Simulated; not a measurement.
# Ge4Cd4Ba2, r2SCAN: a self-consistent calculation at fixed positions

Program: an electronic-structure code (development build), plane waves with its own PAW datasets. The cell is a slab in vacuum. It was generated, and needn't be a real material.

## Input

Lengths are in Å, energies in eV and positions fractional. Keys for the starting density, mixing and convergence are left out.

```yaml
crystal:
  lattice:
    - [6.673048, 0.0, 0.0]
    - [1.04051, -4.554855, 0.0]
    - [0.0, 0.0, 17.842011]
  atoms:
    - { symbol: Ge, position: [0.328929, 0.307005, 0.124366] }
    - { symbol: Ge, position: [0.597108, 0.134175, 0.364044] }
    - { symbol: Ge, position: [0.999416, 0.502751, 0.174839] }
    - { symbol: Ge, position: [0.201575, 0.344125, 0.420054] }
    - { symbol: Cd, position: [0.710172, 0.107737, 0.217407] }
    - { symbol: Cd, position: [0.985646, 0.922973, 0.444714] }
    - { symbol: Cd, position: [0.600622, 0.689439, 0.097281] }
    - { symbol: Cd, position: [0.863187, 0.503112, 0.333208] }
    - { symbol: Ba, position: [0.004478, 0.973754, 0.032711] }
    - { symbol: Ba, position: [0.270043, 0.802873, 0.266661] }
kpoints:
  mp_grid: { grid: [3, 4, 1], shift: [0.5, 0.5, 0.0] }
magnetization:
  spin_polarized: false
scf:
  occupations: { method: methfessel_paxton, width: 0.0192 }
  lower_state_search: "off"
hamiltonian:
  pseudopotentials: { kind: paw }
  xc: r2scan
basis:
  ecutwfc: 500
```

## Result

- Free energy: -62213.4043 eV per cell, -6221.3404 eV per atom (its zero depends on the PAW datasets)
- Energy extrapolated to zero smearing: -62213.4041 eV per cell
- Valence electrons: 156
- k-points at the start of the run: 6
- Spin: not polarised

Electrons near each atom are the smooth valence density's integral over a sphere (radii in Å: Ge 1.40, Cd 1.40, Ba 1.40). The spheres may overlap, only waves up to 11 Å⁻¹ are summed, and the values aren't ionic charges.

| Atom | Electrons |
|---|---|
| Ge 1 | 12.91 |
| Ge 2 | 12.74 |
| Ge 3 | 12.96 |
| Ge 4 | 12.75 |
| Cd 5 | 18.73 |
| Cd 6 | 18.66 |
| Cd 7 | 18.69 |
| Cd 8 | 18.76 |
| Ba 9 | 7.34 |
| Ba 10 | 7.39 |

Long-wave Fourier components of the smooth valence density, as its integral over the cell times exp(-iG·r), in electrons:

| h k l | d, Å | Re | Im |
|---|---|---|---|
| 0 0 1 | 17.842 | -5.03 | -105 |
| 0 0 2 | 8.921 | -8.73 | 1.55 |
| 1 0 0 | 6.505 | 17.1 | 19.8 |
| 1 0 1 | 6.112 | -3.32 | -2.79 |
| 1 0 -1 | 6.112 | -43.3 | 7.75 |
| 0 0 3 | 5.947 | -9.45 | -42.0 |
| 1 0 2 | 5.256 | 6.88 | 3.45 |
| 1 0 -2 | 5.256 | 12.1 | -40.0 |
| 0 1 0 | 4.555 | -2.18 | -9.63 |
| 0 0 4 | 4.460 | -28.7 | 14.7 |
| 0 1 1 | 4.413 | -21.5 | 17.6 |
| 0 1 -1 | 4.413 | 1.36 | 2.21 |
| 1 0 3 | 4.389 | -14.8 | 10.2 |
| 1 0 -3 | 4.389 | 8.55 | 12.8 |

This state isn't known to be the ground state.
